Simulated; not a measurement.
# O10V4Na2, r2SCAN: a self-consistent calculation at fixed positions

Program: an electronic-structure code (development build), plane waves with its own PAW datasets. The cell is strained, with displaced atoms. It was generated, and needn't be a real material.

## Input

Lengths are in Å, energies in eV and positions fractional. Keys for the starting density, mixing and convergence are left out.

```yaml
crystal:
  lattice:
    - [11.55329288, 0.1305927, -0.11453749]
    - [0.04189565, 3.66772964, 0.0101582]
    - [-0.04665929, 0.01289904, 4.70792469]
  atoms:
    - { symbol: O, position: [0.00086863, 0.02221651, 0.97950373] }
    - { symbol: O, position: [0.49896376, 0.50767222, 0.00845569] }
    - { symbol: O, position: [0.13887545, 0.99416887, 0.45151994] }
    - { symbol: O, position: [0.85844466, 0.99680872, 0.45351561] }
    - { symbol: O, position: [0.63544591, 0.49912637, 0.54953985] }
    - { symbol: O, position: [0.356652, 0.48932451, 0.54735415] }
    - { symbol: V, position: [0.14831872, 0.00194577, 0.10890882] }
    - { symbol: V, position: [0.850217, 0.00059933, 0.12214725] }
    - { symbol: V, position: [0.65334823, 0.50340501, 0.8869703] }
    - { symbol: V, position: [0.34754349, 0.49812893, 0.90176485] }
    - { symbol: O, position: [0.6807743, 0.99867535, 0.00207642] }
    - { symbol: O, position: [0.3213271, 0.00278778, 0.00843498] }
    - { symbol: O, position: [0.1830257, 0.49402316, 0.99933022] }
    - { symbol: O, position: [0.81973384, 0.49503201, 0.99021861] }
    - { symbol: Na, position: [0.49869765, 0.99795846, 0.3477528] }
    - { symbol: Na, position: [0.00212829, 0.49126764, 0.64898216] }
kpoints:
  mp_grid: { grid: [2, 5, 4], shift: [0.0, 0.5, 0.5] }
magnetization:
  spin_polarized: false
scf:
  occupations: { method: fermi_dirac, width: 0.0198 }
  lower_state_search: "off"
hamiltonian:
  pseudopotentials: { kind: paw }
  xc: r2scan
basis:
  ecutwfc: 500
```

## Result

- Free energy: -20345.3318 eV per cell, -1271.5832 eV per atom (its zero depends on the PAW datasets)
- Energy extrapolated to zero smearing: -20345.3270 eV per cell
- Valence electrons: 130
- k-points at the start of the run: 20
- Spin: not polarised

Electrons near each atom are the smooth valence density's integral over a sphere (radii in Å: O 0.95, V 1.40, Na 1.40). The spheres may overlap, only waves up to 11 Å⁻¹ are summed, and the values aren't ionic charges.

| Atom | Electrons |
|---|---|
| O 1 | 5.77 |
| O 2 | 5.76 |
| O 3 | 5.72 |
| O 4 | 5.80 |
| O 5 | 5.75 |
| O 6 | 5.65 |
| V 7 | 13.92 |
| V 8 | 14.01 |
| V 9 | 13.94 |
| V 10 | 13.81 |
| O 11 | 5.76 |
| O 12 | 5.76 |
| O 13 | 5.78 |
| O 14 | 5.76 |
| Na 15 | 8.26 |
| Na 16 | 8.28 |

Long-wave Fourier components of the smooth valence density, as the integral over the cell of the density times exp(-iG·r), in electrons:

| h k l | d, Å | Re | Im |
|---|---|---|---|
| 1 0 0 | 11.549 | 0.29 | -0.30 |
| 2 0 0 | 5.775 | -5.54 | 0.01 |
| 0 0 1 | 4.707 | 34.4 | -0.60 |
| 1 0 -1 | 4.390 | 0.17 | 4.82 |
| 1 0 1 | 4.329 | -0.92 | -6.08 |
| 3 0 0 | 3.850 | 0.37 | -0.58 |
| 2 0 -1 | 3.685 | -18.0 | 0.26 |
| 0 1 0 | 3.667 | 0.01 | -1.30 |
| 2 0 1 | 3.614 | -15.2 | 0.38 |
| 1 1 0 | 3.518 | 20.2 | -0.93 |
| 1 -1 0 | 3.472 | 21.3 | 1.59 |
| 2 1 0 | 3.128 | 1.42 | -0.27 |
| 2 -1 0 | 3.064 | 0.22 | 0.59 |
| 3 0 -1 | 3.010 | 1.05 | -36.6 |

This state isn't known to be the ground state.
